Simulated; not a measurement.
# Cs4Pt6S4, RPBE: a self-consistent calculation at fixed positions

Program: an electronic-structure code (development build), plane waves with its own PAW datasets. The cell is a known structure type with other elements put in, at an estimated volume. It was generated, and needn't be a real material.

## Input

Lengths are in Å, energies in eV and positions fractional. Keys for the starting density, mixing and convergence are left out.

```yaml
crystal:
  lattice:
    - [-4.493807, 4.493807, 4.493807]
    - [4.493807, -4.493807, 4.493807]
    - [4.493807, 4.493807, -4.493807]
  atoms:
    - { symbol: Cs, position: [0.5, 0.0, 0.4864] }
    - { symbol: Cs, position: [0.0136, 0.0136, 0.0136] }
    - { symbol: Cs, position: [0.0, 0.4864, 0.5] }
    - { symbol: Cs, position: [0.4864, 0.5, 0.0] }
    - { symbol: Pt, position: [0.25, 0.5367, 0.2867] }
    - { symbol: Pt, position: [0.75, 0.9633, 0.2133] }
    - { symbol: Pt, position: [0.2867, 0.25, 0.5367] }
    - { symbol: Pt, position: [0.2133, 0.75, 0.9633] }
    - { symbol: Pt, position: [0.5367, 0.2867, 0.25] }
    - { symbol: Pt, position: [0.9633, 0.2133, 0.75] }
    - { symbol: S, position: [0.9484, 0.5, 0.0] }
    - { symbol: S, position: [0.0, 0.9484, 0.5] }
    - { symbol: S, position: [0.5516, 0.5516, 0.5516] }
    - { symbol: S, position: [0.5, 0.0, 0.9484] }
kpoints:
  mp_grid: { grid: [3, 3, 3], shift: [0.0, 0.0, 0.0] }
magnetization:
  spin_polarized: false
scf:
  occupations: { method: gaussian, width: 0.013 }
  lower_state_search: "off"
hamiltonian:
  pseudopotentials: { kind: paw }
  xc: rpbe
basis:
  ecutwfc: 420
```

## Result

- Free energy: -101563.0643 eV per cell, -7254.5046 eV per atom (its zero depends on the PAW datasets)
- Energy extrapolated to zero smearing: -101563.0625 eV per cell
- Valence electrons: 168
- k-points at the start of the run: 4
- Spin: not polarised

Electrons near each atom are the smooth valence density's integral over a sphere (radii in Å: Cs 1.40, Pt 1.40, S 1.32). The spheres may overlap, only waves up to 11 Å⁻¹ are summed, and the values aren't ionic charges.

| Atom | Electrons |
|---|---|
| Cs 1 | 6.78 |
| Cs 2 | 6.78 |
| Cs 3 | 6.78 |
| Cs 4 | 6.78 |
| Pt 5 | 16.88 |
| Pt 6 | 16.88 |
| Pt 7 | 16.88 |
| Pt 8 | 16.88 |
| Pt 9 | 16.88 |
| Pt 10 | 16.88 |
| S 11 | 5.28 |
| S 12 | 5.28 |
| S 13 | 5.28 |
| S 14 | 5.28 |

Long-wave Fourier components of the smooth valence density, as its integral over the cell times exp(-iG·r), in electrons:

| h k l | d, Å | Re | Im |
|---|---|---|---|
| 0 1 -1 | 6.355 | 0.00 | 21.8 |
| 0 0 1 | 6.355 | 0.00 | -21.8 |
| 0 1 0 | 6.355 | 0.00 | -21.8 |
| 1 0 0 | 6.355 | 0.00 | -21.8 |
| 1 0 -1 | 6.355 | 0.00 | -21.8 |
| 1 -1 0 | 6.355 | 0.00 | 21.8 |
| 1 1 -1 | 4.494 | -19.9 | 0.00 |
| 1 -1 1 | 4.494 | -19.9 | 0.00 |
| 1 -1 -1 | 4.494 | -19.9 | 0.00 |
| 1 0 1 | 3.669 | 10.6 | 27.8 |
| 0 1 1 | 3.669 | 10.6 | 27.8 |
| 0 1 -2 | 3.669 | 10.6 | 27.8 |
| 0 2 -1 | 3.669 | -10.6 | 27.8 |
| 1 0 -2 | 3.669 | -10.6 | -27.8 |

This state isn't known to be the ground state.
